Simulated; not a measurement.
# Ni2As2, PBE0: a self-consistent calculation at fixed positions

Program: an electronic-structure code (development build), plane waves with its own PAW datasets. The cell is strained, with displaced atoms. It was generated, and needn't be a real material.

## Input

Lengths are in Å, energies in eV and positions fractional. Keys for the starting density, mixing and convergence are left out.

```yaml
crystal:
  lattice:
    - [1.810867, 3.081414, -0.03737]
    - [-1.81618, 3.084482, -0.012497]
    - [-0.034587, -0.040037, 5.020782]
  atoms:
    - { symbol: Ni, position: [0.072212, 0.905768, 0.034256], spin: 2.0 }
    - { symbol: Ni, position: [0.006503, 0.055449, 0.539529], spin: 2.0 }
    - { symbol: As, position: [0.451569, 0.276306, 0.219458] }
    - { symbol: As, position: [0.625413, 0.681945, 0.762734] }
kpoints:
  mp_grid: { grid: [4, 4, 2], shift: [0, 0, 0] }
magnetization:
  spin_polarized: true
scf:
  occupations: { method: fermi_dirac }
hamiltonian:
  pseudopotentials: { kind: paw }
  xc: pbe0
basis:
  ecutwfc: 420
```

## Result

The hybrid ran on the mesh above. Its free energy and density were then corrected to a 6×6×4 mesh, by adding the change that a PBE run showed between the two meshes.

- Free energy: -21390.5038 eV per cell, -5347.6259 eV per atom (its zero depends on the PAW datasets)
- Valence electrons: 66
- k-points at the start of the run: 20
- Spin: collinear
- Total spin moment of the cell: about 0.1 μB

Electrons near each atom are the smooth valence density's integral over a sphere (radii in Å: Ni 1.38, As 1.40). The spheres may overlap, only waves up to 11 Å⁻¹ are summed, and the values aren't ionic charges. The spin moments are the program's own, from other spheres that don't overlap.

| Atom | Electrons | Spin moment, μB |
|---|---|---|
| Ni 1 | 18.46 | -0.02 |
| Ni 2 | 18.08 | 0.14 |
| As 3 | 14.41 | 0.00 |
| As 4 | 14.37 | 0.00 |

Long-wave Fourier components of the smooth valence density, as the integral over the cell of the density times exp(-iG·r), in electrons:

| h k l | d, Å | Re | Im |
|---|---|---|---|
| 0 0 1 | 5.020 | 3.55 | 0.71 |
| 0 1 0 | 3.129 | 18.7 | 2.23 |
| 1 0 0 | 3.123 | 9.42 | -2.48 |
| 1 1 0 | 3.083 | 21.5 | -2.79 |
| 1 0 -1 | 2.676 | 6.93 | -7.90 |
| 0 1 1 | 2.660 | -16.5 | 8.64 |
| 0 1 -1 | 2.651 | 12.7 | 11.8 |
| 1 1 -1 | 2.646 | -18.6 | 9.29 |
| 1 0 1 | 2.628 | -13.5 | -2.18 |
| 1 1 1 | 2.608 | 19.2 | 5.72 |
| 0 0 2 | 2.510 | 5.32 | -13.1 |
| 1 0 -2 | 1.976 | 32.4 | -0.33 |
| 1 1 -2 | 1.962 | 18.7 | 6.80 |
| 0 1 2 | 1.961 | 17.3 | -5.98 |

This state isn't known to be the ground state. The atoms' spin moments are those before the correction to the finer mesh.
